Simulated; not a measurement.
# Fe2C2O6, a composed functional: a self-consistent calculation at fixed positions

Program: an electronic-structure code (development build), plane waves with its own PAW datasets. The cell matches entry 9015534 of the Crystallography Open Database, at 0.987 times its volume per atom.

## Input

Lengths are in Å, energies in eV and positions fractional. Keys for the starting density, mixing and convergence are left out.

```yaml
crystal:
  lattice:
    - [2.33644008, 1.34894323, 5.12018848]
    - [-2.33644008, 1.34894323, 5.12018848]
    - [0.0, -2.69788646, 5.12018848]
  atoms:
    - { symbol: Fe, position: [0.0, 0.0, 0.0] }
    - { symbol: Fe, position: [0.5, 0.5, 0.5] }
    - { symbol: C, position: [0.25, 0.25, 0.25] }
    - { symbol: C, position: [0.75, 0.75, 0.75] }
    - { symbol: O, position: [0.5245, 0.9755, 0.25] }
    - { symbol: O, position: [0.25, 0.5245, 0.9755] }
    - { symbol: O, position: [0.9755, 0.25, 0.5245] }
    - { symbol: O, position: [0.4755, 0.0245, 0.75] }
    - { symbol: O, position: [0.75, 0.4755, 0.0245] }
    - { symbol: O, position: [0.0245, 0.75, 0.4755] }
kpoints:
  mp_grid: { grid: [5, 5, 5], shift: [0.0, 0.0, 0.0] }
magnetization:
  spin_polarized: false
scf:
  occupations: { method: gaussian, width: 0.1205 }
  lower_state_search: "off"
hamiltonian:
  pseudopotentials: { kind: paw }
  xc: { exchange: { rpbe: 0.76, pbe: 0.24 }, correlation: lyp }
basis:
  ecutwfc: 420
```

## Result

- Free energy: -12885.8894 eV per cell, -1288.5889 eV per atom (its zero depends on the PAW datasets)
- Energy extrapolated to zero smearing: -12885.8894 eV per cell
- Valence electrons: 76
- k-points at the start of the run: 19
- Spin: not polarised

Electrons near each atom are the smooth valence density's integral over a sphere (radii in Å: Fe 1.40, C 1.06, O 0.95). The spheres may overlap, only waves up to 11 Å⁻¹ are summed, and the values aren't ionic charges.

| Atom | Electrons |
|---|---|
| Fe 1 | 15.46 |
| Fe 2 | 15.46 |
| C 3 | 5.99 |
| C 4 | 5.99 |
| O 5 | 5.97 |
| O 6 | 5.97 |
| O 7 | 5.97 |
| O 8 | 5.97 |
| O 9 | 5.97 |
| O 10 | 5.97 |

Long-wave Fourier components of the smooth valence density, as its integral over the cell times exp(-iG·r), in electrons:

| h k l | d, Å | Re | Im |
|---|---|---|---|
| 0 1 1 | 3.580 | 13.3 | 0.00 |
| 1 0 1 | 3.580 | 13.3 | 0.00 |
| 1 1 0 | 3.580 | 13.3 | 0.00 |
| 1 2 1 | 2.786 | 31.3 | 0.00 |
| 2 1 1 | 2.786 | 31.3 | 0.00 |
| 1 1 2 | 2.786 | 31.3 | 0.00 |
| 2 2 2 | 2.560 | -6.42 | 0.00 |
| 0 1 -1 | 2.336 | 13.0 | 0.00 |
| 1 0 -1 | 2.336 | 13.0 | 0.00 |
| 1 -1 0 | 2.336 | 13.0 | 0.00 |
| 0 2 1 | 2.126 | 14.9 | 0.00 |
| 2 0 1 | 2.126 | -14.9 | 0.00 |
| 1 2 0 | 2.126 | -14.9 | 0.00 |
| 2 1 0 | 2.126 | 14.9 | 0.00 |

This state isn't known to be the ground state.
